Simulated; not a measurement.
# K2LiAlF6, r2SCAN: a self-consistent calculation at fixed positions

Program: an electronic-structure code (development build), plane waves with its own PAW datasets. The cell is strained, with displaced atoms. It was generated, and needn't be a real material.

## Input

Lengths are in Å, energies in eV and positions fractional. Keys for the starting density, mixing and convergence are left out.

```yaml
crystal:
  lattice:
    - [-0.080137, 3.968761, 4.333385]
    - [3.830479, 0.066445, 4.186802]
    - [3.810622, 3.80232, 0.086303]
  atoms:
    - { symbol: K, position: [0.263225, 0.228167, 0.265548] }
    - { symbol: K, position: [0.726339, 0.788656, 0.738386] }
    - { symbol: Li, position: [0.467027, 0.537191, 0.523944] }
    - { symbol: Al, position: [0.975652, 0.995066, 0.031155] }
    - { symbol: F, position: [0.783764, 0.177935, 0.249744] }
    - { symbol: F, position: [0.259111, 0.745942, 0.183292] }
    - { symbol: F, position: [0.223011, 0.739192, 0.813663] }
    - { symbol: F, position: [0.773933, 0.218697, 0.788361] }
    - { symbol: F, position: [0.222757, 0.256816, 0.79985] }
    - { symbol: F, position: [0.810281, 0.737946, 0.226166] }
kpoints:
  mp_grid: { grid: [4, 4, 4], shift: [0.0, 0.0, 0.0] }
magnetization:
  spin_polarized: false
scf:
  occupations: { method: gaussian, width: 0.112 }
  lower_state_search: "off"
hamiltonian:
  pseudopotentials: { kind: paw }
  xc: r2scan
basis:
  ecutwfc: 500
```

## Result

- Free energy: -8704.6428 eV per cell, -870.4643 eV per atom (its zero depends on the PAW datasets)
- Energy extrapolated to zero smearing: -8704.6428 eV per cell
- Valence electrons: 66
- k-points at the start of the run: 36
- Spin: not polarised

Electrons near each atom are the smooth valence density's integral over a sphere (radii in Å: K 1.40, Li 1.40, Al 1.40, F 0.96). The spheres may overlap, only waves up to 11 Å⁻¹ are summed, and the values aren't ionic charges.

| Atom | Electrons |
|---|---|
| K 1 | 7.86 |
| K 2 | 7.88 |
| Li 3 | 2.87 |
| Al 4 | 5.98 |
| F 5 | 6.89 |
| F 6 | 6.83 |
| F 7 | 6.82 |
| F 8 | 6.82 |
| F 9 | 6.74 |
| F 10 | 6.81 |

Long-wave Fourier components of the smooth valence density, as its integral over the cell times exp(-iG·r), in electrons:

| h k l | d, Å | Re | Im |
|---|---|---|---|
| 1 0 0 | 4.729 | 4.10 | -0.89 |
| 1 1 1 | 4.599 | 5.28 | 0.84 |
| 0 1 0 | 4.512 | 4.26 | 1.17 |
| 0 0 1 | 4.473 | 7.46 | -0.20 |
| 1 1 0 | 4.211 | 2.88 | 4.60 |
| 0 1 1 | 3.859 | 2.76 | 0.75 |
| 1 0 1 | 3.847 | 3.60 | -4.96 |
| 2 1 1 | 2.925 | 2.33 | 3.31 |
| 1 0 -1 | 2.865 | 2.47 | -2.30 |
| 1 2 1 | 2.826 | 1.51 | -0.66 |
| 0 1 -1 | 2.762 | 0.42 | 3.06 |
| 1 -1 0 | 2.760 | 0.92 | 5.36 |
| 1 1 2 | 2.691 | 2.83 | -3.62 |
| 2 1 0 | 2.556 | -3.87 | 1.09 |

This state isn't known to be the ground state.
